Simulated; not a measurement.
# Hg2La2Cs2Se6, a composed functional: a self-consistent calculation at fixed positions

Program: an electronic-structure code (development build), plane waves with its own PAW datasets. The cell is disordered. It was generated, and needn't be a real material.

## Input

Lengths are in Å, energies in eV and positions fractional. Keys for the starting density, mixing and convergence are left out.

```yaml
crystal:
  lattice:
    - [9.572104, 0.389848, -0.795489]
    - [-0.578356, 6.950949, 0.158808]
    - [-0.727946, 0.360452, 6.277248]
  atoms:
    - { symbol: Hg, position: [0.63339, 0.367227, 0.227302] }
    - { symbol: Hg, position: [0.596446, 0.264981, 0.650307] }
    - { symbol: La, position: [0.208559, 0.945367, 0.340024] }
    - { symbol: La, position: [0.88131, 0.180038, 0.026008] }
    - { symbol: Cs, position: [0.760814, 0.82123, 0.562455] }
    - { symbol: Cs, position: [0.076503, 0.420789, 0.561734] }
    - { symbol: Se, position: [0.245964, 0.784146, 0.886079] }
    - { symbol: Se, position: [0.428564, 0.655452, 0.633502] }
    - { symbol: Se, position: [0.839933, 0.625743, 0.113233] }
    - { symbol: Se, position: [0.405013, 0.339069, 0.895117] }
    - { symbol: Se, position: [0.200482, 0.379859, 0.106608] }
    - { symbol: Se, position: [0.577523, 0.836654, 0.003546] }
kpoints:
  mp_grid: { grid: [2, 3, 3], shift: [0.5, 0.5, 0.5] }
magnetization:
  spin_polarized: false
scf:
  occupations: { method: gaussian, width: 0.0409 }
  lower_state_search: "off"
hamiltonian:
  pseudopotentials: { kind: paw }
  xc: { exchange: rpw86, correlation: pbe }
basis:
  ecutwfc: 420
```

## Result

- Free energy: -84873.4489 eV per cell, -7072.7874 eV per atom (its zero depends on the PAW datasets)
- Energy extrapolated to zero smearing: -84873.4434 eV per cell
- Valence electrons: 176
- k-points at the start of the run: 9
- Spin: not polarised

Electrons near each atom are the smooth valence density's integral over a sphere (radii in Å: Hg 1.40, La 1.40, Cs 1.40, Se 1.40). The spheres may overlap, only waves up to 11 Å⁻¹ are summed, and the values aren't ionic charges.

| Atom | Electrons |
|---|---|
| Hg 1 | 18.57 |
| Hg 2 | 18.58 |
| La 3 | 8.09 |
| La 4 | 8.13 |
| Cs 5 | 6.68 |
| Cs 6 | 6.69 |
| Se 7 | 14.81 |
| Se 8 | 14.84 |
| Se 9 | 14.87 |
| Se 10 | 14.87 |
| Se 11 | 14.92 |
| Se 12 | 14.72 |

Long-wave Fourier components of the smooth valence density, as its integral over the cell times exp(-iG·r), in electrons:

| h k l | d, Å | Re | Im |
|---|---|---|---|
| 1 0 0 | 9.426 | -38.0 | 1.26 |
| 0 1 0 | 6.947 | -31.6 | -6.17 |
| 0 0 1 | 6.188 | 33.1 | 3.86 |
| 1 0 -1 | 5.697 | -14.4 | 18.6 |
| 1 -1 0 | 5.667 | -1.31 | -6.89 |
| 1 1 0 | 5.520 | 15.2 | 7.68 |
| 0 1 1 | 4.821 | -13.3 | 10.2 |
| 1 0 1 | 4.771 | 18.0 | -29.0 |
| 2 0 0 | 4.713 | -13.1 | -16.5 |
| 1 -1 -1 | 4.618 | 21.8 | 15.6 |
| 0 1 -1 | 4.443 | 2.82 | -3.43 |
| 1 1 -1 | 4.219 | -4.59 | -17.2 |
| 2 0 -1 | 4.152 | 0.63 | -8.41 |
| 1 1 1 | 4.027 | -33.8 | 17.4 |

This state isn't known to be the ground state.
